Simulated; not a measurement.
# FeS2F8, PBE: a self-consistent calculation at fixed positions

Program: an electronic-structure code (development build), plane waves with its own PAW datasets. The cell is a known structure type with other elements put in, then strained and with its atoms displaced. It was generated, and needn't be a real material.

## Input

Lengths are in Å, energies in eV and positions fractional. Keys for the starting density, mixing and convergence are left out.

```yaml
crystal:
  lattice:
    - [-1.924025, 3.330076, 3.799152]
    - [3.856684, 0.026241, -0.019101]
    - [1.969939, 3.382697, -3.822803]
  atoms:
    - { symbol: Fe, position: [0.003653, 0.994383, 0.998077] }
    - { symbol: S, position: [0.388476, 0.875265, 0.619035] }
    - { symbol: S, position: [0.607054, 0.10881, 0.383483] }
    - { symbol: F, position: [0.68673, 0.007031, 0.681247] }
    - { symbol: F, position: [0.318137, 0.003083, 0.316345] }
    - { symbol: F, position: [0.269625, 0.438619, 0.735653] }
    - { symbol: F, position: [0.257992, 0.090557, 0.74074] }
    - { symbol: F, position: [0.737874, 0.905535, 0.259512] }
    - { symbol: F, position: [0.737514, 0.56344, 0.262687] }
    - { symbol: F, position: [0.903438, 0.403406, 0.091791] }
    - { symbol: F, position: [0.101819, 0.601353, 0.903928] }
kpoints:
  mp_grid: { grid: [4, 5, 4], shift: [0.0, 0.5, 0.5] }
magnetization:
  spin_polarized: false
scf:
  occupations: { method: fermi_dirac }
  lower_state_search: "off"
hamiltonian:
  pseudopotentials: { kind: paw }
  xc: pbe
basis:
  ecutwfc: 420
```

## Result

- Free energy: -12686.5584 eV per cell, -1153.3235 eV per atom (its zero depends on the PAW datasets)
- Energy extrapolated to zero smearing: -12686.4536 eV per cell
- Valence electrons: 84
- k-points at the start of the run: 40
- Spin: not polarised

Electrons near each atom are the smooth valence density's integral over a sphere (radii in Å: Fe 1.40, S 1.32, F 0.96). The spheres may overlap, only waves up to 11 Å⁻¹ are summed, and the values aren't ionic charges.

| Atom | Electrons |
|---|---|
| Fe 1 | 16.19 |
| S 2 | 10.58 |
| S 3 | 10.69 |
| F 4 | 7.28 |
| F 5 | 7.31 |
| F 6 | 7.43 |
| F 7 | 7.35 |
| F 8 | 7.35 |
| F 9 | 7.37 |
| F 10 | 6.99 |
| F 11 | 7.01 |

Long-wave Fourier components of the smooth valence density, as its integral over the cell times exp(-iG·r), in electrons:

| h k l | d, Å | Re | Im |
|---|---|---|---|
| 0 0 1 | 5.049 | 11.2 | 0.32 |
| 1 0 0 | 5.015 | 10.5 | -0.48 |
| 1 0 -1 | 3.801 | 6.75 | -0.65 |
| 1 -1 -1 | 3.453 | 18.1 | -0.96 |
| 0 1 0 | 3.426 | 17.9 | 0.63 |
| 0 1 1 | 3.364 | 0.91 | 0.54 |
| 1 0 1 | 3.356 | 44.7 | -0.13 |
| 1 -1 0 | 3.324 | 0.94 | -0.66 |
| 1 -1 -2 | 2.534 | -7.43 | -0.60 |
| 0 0 2 | 2.525 | -10.7 | 0.15 |
| 2 -1 -1 | 2.509 | -7.25 | -0.60 |
| 2 0 0 | 2.507 | -11.1 | -0.19 |
| 1 1 0 | 2.504 | -5.53 | 0.24 |
| 0 1 -1 | 2.496 | -6.09 | 0.37 |

This state isn't known to be the ground state.
